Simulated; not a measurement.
# TiN2Be2, HSE06: a self-consistent calculation at fixed positions

Program: an electronic-structure code (development build), plane waves with its own PAW datasets. The cell is a known structure type with other elements put in, at an estimated volume. It was generated, and needn't be a real material.

## Input

Lengths are in Å, energies in eV and positions fractional. Keys for the starting density, mixing and convergence are left out.

```yaml
crystal:
  lattice:
    - [1.462879, 2.533777, 0.0]
    - [-1.462879, 2.533777, 0.0]
    - [0.0, 0.0, 5.03714]
  atoms:
    - { symbol: Ti, position: [0.0, 0.0, 0.0], spin: 1.0 }
    - { symbol: "N", position: [0.33333, 0.33334, 0.2759] }
    - { symbol: "N", position: [0.66667, 0.66666, 0.7241] }
    - { symbol: Be, position: [0.33333, 0.33334, 0.622] }
    - { symbol: Be, position: [0.66667, 0.66666, 0.378] }
kpoints:
  mp_grid: { grid: [7, 7, 4], shift: [0, 0, 0] }
magnetization:
  spin_polarized: true
scf:
  occupations: { method: fermi_dirac }
hamiltonian:
  pseudopotentials: { kind: paw }
  xc: hse06
basis:
  ecutwfc: 420
```

## Result

- Free energy: -3457.8778 eV per cell, -691.5756 eV per atom (its zero depends on the PAW datasets)
- Energy extrapolated to zero smearing: -3457.8648 eV per cell
- Valence electrons: 26
- k-points at the start of the run: 28
- Spin: collinear, with every site's spin moment under 0.01 μB

Electrons near each atom are the smooth valence density's integral over a sphere (radii in Å: Ti 1.40, N 1.02, Be 1.31). The spheres may overlap, only waves up to 11 Å⁻¹ are summed, and the values aren't ionic charges.

| Atom | Electrons |
|---|---|
| Ti 1 | 11.55 |
| N 2 | 5.20 |
| N 3 | 5.20 |
| Be 4 | 3.81 |
| Be 5 | 3.81 |

Long-wave Fourier components of the smooth valence density, as its integral over the cell times exp(-iG·r), in electrons:

| h k l | d, Å | Re | Im |
|---|---|---|---|
| 0 0 1 | 5.037 | 6.53 | 0.00 |
| 0 1 0 | 2.534 | 2.96 | 0.00 |
| 1 0 0 | 2.534 | 2.94 | 0.00 |
| 1 1 0 | 2.534 | 2.96 | 0.00 |
| 0 0 2 | 2.519 | 0.71 | 0.00 |
| 0 1 1 | 2.264 | 2.10 | 0.00 |
| 0 1 -1 | 2.264 | 10.4 | 0.00 |
| 1 0 1 | 2.264 | 2.06 | 0.00 |
| 1 0 -1 | 2.264 | 10.3 | 0.00 |
| 1 1 1 | 2.264 | 10.4 | 0.00 |
| 1 1 -1 | 2.264 | 2.10 | 0.00 |
| 0 1 2 | 1.786 | 6.63 | 0.00 |
| 0 1 -2 | 1.786 | 4.69 | 0.00 |
| 1 0 2 | 1.786 | 6.57 | 0.00 |

This state isn't known to be the ground state. A hybrid can settle in a wrong state on a partly filled d or f shell, so these values are doubtful.
